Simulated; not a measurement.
# Sr2S2Cu2F2, PBE with spin-orbit coupling: a self-consistent calculation at fixed positions

Program: an electronic-structure code (development build), plane waves with its own PAW datasets. The cell matches entry 1528746 of the Crystallography Open Database, at 1.037 times its volume per atom.

## Input

Lengths are in Å, energies in eV and positions fractional. Keys for the starting density, mixing and convergence are left out.

```yaml
crystal:
  lattice:
    - [4.00427239, 0.0, 0.0]
    - [0.0, 4.00427239, 0.0]
    - [0.0, 0.0, 8.76465991]
  atoms:
    - { symbol: Sr, position: [0.25, 0.25, 0.1677] }
    - { symbol: Sr, position: [0.75, 0.75, 0.8323] }
    - { symbol: S, position: [0.25, 0.25, 0.6648] }
    - { symbol: S, position: [0.75, 0.75, 0.3352] }
    - { symbol: Cu, position: [0.25, 0.75, 0.0], spin: 1, spin_axis: [0.0, 0.0, 1.0] }
    - { symbol: Cu, position: [0.75, 0.25, 0.0], spin: 1, spin_axis: [0.0, 0.0, 1.0] }
    - { symbol: F, position: [0.25, 0.75, 0.5] }
    - { symbol: F, position: [0.75, 0.25, 0.5] }
kpoints:
  mp_grid: { grid: [5, 5, 2], shift: [0.5, 0.5, 0.5] }
magnetization:
  noncollinear: true
  spin_orbit: true
scf:
  occupations: { method: fermi_dirac }
hamiltonian:
  pseudopotentials: { kind: paw_fr }
  xc: pbe
basis:
  ecutwfc: 420
```

## Result

- Free energy: -23753.3362 eV per cell, -2969.1670 eV per atom (its zero depends on the PAW datasets)
- Energy extrapolated to zero smearing: -23753.2509 eV per cell
- Valence electrons: 84
- k-points at the start of the run: 6
- Spin: spinor wavefunctions
- Total spin moment of the cell: about (0.0, 0.0, 3.4) μB

Electrons near each atom are the smooth valence density's integral over a sphere (radii in Å: Sr 1.40, S 1.32, Cu 1.40, F 0.96). The spheres may overlap, only waves up to 11 Å⁻¹ are summed, and the values aren't ionic charges. The spin moments are the program's own, under a smooth weight round each atom that overlaps its neighbours', so an atom can show some of a neighbour's spin and they needn't add up to the total.

| Atom | Electrons | Spin moment (x, y, z), μB |
|---|---|---|
| Sr 1 | 8.39 | 0.00, 0.00, 0.04 |
| Sr 2 | 8.39 | 0.00, 0.00, 0.04 |
| S 3 | 4.91 | 0.00, 0.00, 0.77 |
| S 4 | 4.91 | 0.00, 0.00, 0.77 |
| Cu 5 | 18.72 | 0.00, 0.00, 0.07 |
| Cu 6 | 18.72 | 0.00, 0.00, 0.07 |
| F 7 | 6.53 | 0.00, 0.00, 0.45 |
| F 8 | 6.53 | 0.00, 0.00, 0.45 |

Long-wave Fourier components of the smooth valence density, as its integral over the cell times exp(-iG·r), in electrons:

| h k l | d, Å | Re | Im |
|---|---|---|---|
| 0 0 1 | 8.765 | 26.2 | 0.00 |
| 0 0 2 | 4.382 | 35.2 | 0.00 |
| 0 1 1 | 3.642 | -3.98 | 0.00 |
| 0 1 -1 | 3.642 | 3.98 | 0.00 |
| 1 0 1 | 3.642 | -3.98 | 0.00 |
| 1 0 -1 | 3.642 | 3.98 | 0.00 |
| 0 1 2 | 2.956 | -12.1 | 0.00 |
| 0 1 -2 | 2.956 | 12.1 | 0.00 |
| 1 0 2 | 2.956 | -12.1 | 0.00 |
| 1 0 -2 | 2.956 | 12.1 | 0.00 |
| 0 0 3 | 2.922 | 13.9 | 0.00 |
| 1 1 0 | 2.831 | 25.7 | 0.00 |
| 1 -1 0 | 2.831 | -25.7 | 0.00 |
| 1 1 1 | 2.694 | 15.4 | 0.00 |

This state isn't known to be the ground state.
